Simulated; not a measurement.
# Au2Ca2As2, r2SCAN: a self-consistent calculation at fixed positions

Program: an electronic-structure code (development build), plane waves with its own PAW datasets. The cell is a known structure type with other elements put in, at an estimated volume. It was generated, and needn't be a real material.

## Input

Lengths are in Å, energies in eV and positions fractional. Keys for the starting density, mixing and convergence are left out.

```yaml
crystal:
  lattice:
    - [2.208592, 3.825391, 0.0]
    - [-2.208592, 3.825391, 0.0]
    - [0.0, 0.0, 7.469702]
  atoms:
    - { symbol: Au, position: [0.3333, 0.3334, 0.25] }
    - { symbol: Au, position: [0.6666, 0.6667, 0.75] }
    - { symbol: Ca, position: [0.0, 0.0, 0.0] }
    - { symbol: Ca, position: [0.0, 0.0, 0.5] }
    - { symbol: As, position: [0.3333, 0.3334, 0.75] }
    - { symbol: As, position: [0.6666, 0.6667, 0.25] }
kpoints:
  mp_grid: { grid: [5, 5, 3], shift: [0.0, 0.0, 0.0] }
magnetization:
  spin_polarized: false
scf:
  occupations: { method: fermi_dirac }
  lower_state_search: "off"
hamiltonian:
  pseudopotentials: { kind: paw }
  xc: r2scan
basis:
  ecutwfc: 500
```

## Result

- Free energy: -39705.3085 eV per cell, -6617.5514 eV per atom (its zero depends on the PAW datasets)
- Energy extrapolated to zero smearing: -39705.3041 eV per cell
- Valence electrons: 88
- k-points at the start of the run: 18
- Spin: not polarised

Electrons near each atom are the smooth valence density's integral over a sphere (radii in Å: Au 1.40, Ca 1.40, As 1.40). The spheres may overlap, only waves up to 11 Å⁻¹ are summed, and the values aren't ionic charges.

| Atom | Electrons |
|---|---|
| Au 1 | 18.03 |
| Au 2 | 18.03 |
| Ca 3 | 8.45 |
| Ca 4 | 8.45 |
| As 5 | 14.29 |
| As 6 | 14.29 |

Long-wave Fourier components of the smooth valence density, as its integral over the cell times exp(-iG·r), in electrons:

| h k l | d, Å | Re | Im |
|---|---|---|---|
| 0 1 0 | 3.825 | -12.3 | 0.01 |
| 1 0 0 | 3.825 | -12.3 | -0.01 |
| 1 1 0 | 3.825 | -12.3 | 0.00 |
| 0 0 2 | 3.735 | -37.1 | 0.00 |
| 0 1 1 | 3.405 | -3.57 | 0.00 |
| 0 1 -1 | 3.405 | 3.57 | 0.00 |
| 1 0 1 | 3.405 | -3.57 | 0.00 |
| 1 0 -1 | 3.405 | 3.57 | 0.00 |
| 1 1 1 | 3.405 | 3.57 | 0.00 |
| 1 1 -1 | 3.405 | -3.57 | 0.00 |
| 0 1 2 | 2.672 | 29.8 | -0.01 |
| 0 1 -2 | 2.672 | 29.8 | -0.01 |
| 1 0 2 | 2.672 | 29.8 | 0.01 |
| 1 0 -2 | 2.672 | 29.8 | 0.01 |

This state isn't known to be the ground state.
